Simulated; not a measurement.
# Ni10Eu2, PBE: a self-consistent calculation at fixed positions

Program: an electronic-structure code (development build), plane waves with its own PAW datasets. The cell is a known structure type with other elements put in, at an estimated volume. It was generated, and needn't be a real material.

## Input

Lengths are in Å, energies in eV and positions fractional. Keys for the starting density, mixing and convergence are left out.

```yaml
crystal:
  lattice:
    - [5.04799755, 0.0, 4.12242709]
    - [-2.52399928, 4.3716974, 0.0]
    - [5.04799755, 0.0, -4.12242709]
  atoms:
    - { symbol: Ni, position: [0.16665, 0.6667, 0.16665] }
    - { symbol: Ni, position: [0.66665, 0.6667, 0.66665] }
    - { symbol: Ni, position: [0.3333, 0.3333, 0.3333] }
    - { symbol: Ni, position: [0.8333, 0.3333, 0.8333] }
    - { symbol: Eu, position: [0.0, 0.0, 0.0] }
    - { symbol: Eu, position: [0.5, 0.0, 0.5] }
    - { symbol: Ni, position: [0.0, 0.0, 0.5] }
    - { symbol: Ni, position: [0.5, 0.0, 0.0] }
    - { symbol: Ni, position: [0.0, 0.5, 0.5] }
    - { symbol: Ni, position: [0.5, 0.5, 0.0] }
    - { symbol: Ni, position: [0.25, 0.5, 0.75] }
    - { symbol: Ni, position: [0.75, 0.5, 0.25] }
kpoints:
  mp_grid: { grid: [3, 4, 3], shift: [0.5, 0.5, 0.5] }
magnetization:
  spin_polarized: true
scf:
  occupations: { method: fermi_dirac, width: 0.0204 }
hamiltonian:
  pseudopotentials: { kind: paw }
  xc: pbe
basis:
  ecutwfc: 420
```

## Result

- Free energy: -75931.8423 eV per cell, -6327.6535 eV per atom (its zero depends on the PAW datasets)
- Energy extrapolated to zero smearing: -75931.8249 eV per cell
- Valence electrons: 214
- k-points at the start of the run: 12
- Spin: collinear

Electrons near each atom are the smooth valence density's integral over a sphere (radii in Å: Ni 1.38, Eu 1.40). The spheres may overlap, only waves up to 11 Å⁻¹ are summed, and the values aren't ionic charges. The spin moments are the program's own, from other spheres that don't overlap.

| Atom | Electrons | Spin moment, μB |
|---|---|---|
| Ni 1 | 17.67 | -0.46 |
| Ni 2 | 17.67 | -0.46 |
| Ni 3 | 17.67 | -0.47 |
| Ni 4 | 17.67 | -0.47 |
| Eu 5 | 14.88 | 6.55 |
| Eu 6 | 14.88 | 6.55 |
| Ni 7 | 17.70 | -0.53 |
| Ni 8 | 17.70 | -0.53 |
| Ni 9 | 17.70 | -0.52 |
| Ni 10 | 17.70 | -0.52 |
| Ni 11 | 17.71 | -0.54 |
| Ni 12 | 17.71 | -0.54 |

Long-wave Fourier components of the smooth valence density, as its integral over the cell times exp(-iG·r), in electrons:

| h k l | d, Å | Re | Im |
|---|---|---|---|
| 0 1 0 | 4.372 | -37.4 | 0.00 |
| 1 -1 1 | 4.372 | -37.4 | -0.01 |
| 1 0 1 | 4.372 | -37.4 | -0.01 |
| 1 0 -1 | 4.122 | -6.25 | 0.00 |
| 1 1 -1 | 2.999 | 19.3 | 0.00 |
| 1 -1 -1 | 2.999 | 19.3 | 0.00 |
| 0 1 -2 | 2.999 | 19.3 | 0.01 |
| 2 -1 0 | 2.999 | 19.3 | -0.01 |
| 0 0 2 | 2.999 | 19.3 | -0.01 |
| 2 0 0 | 2.999 | 19.3 | -0.01 |
| 1 -2 1 | 2.524 | 40.8 | 0.02 |
| 1 1 1 | 2.524 | 40.8 | 0.02 |
| 2 -1 2 | 2.524 | 40.8 | 0.03 |
| 0 2 0 | 2.186 | 58.3 | 0.00 |

This state isn't known to be the ground state.
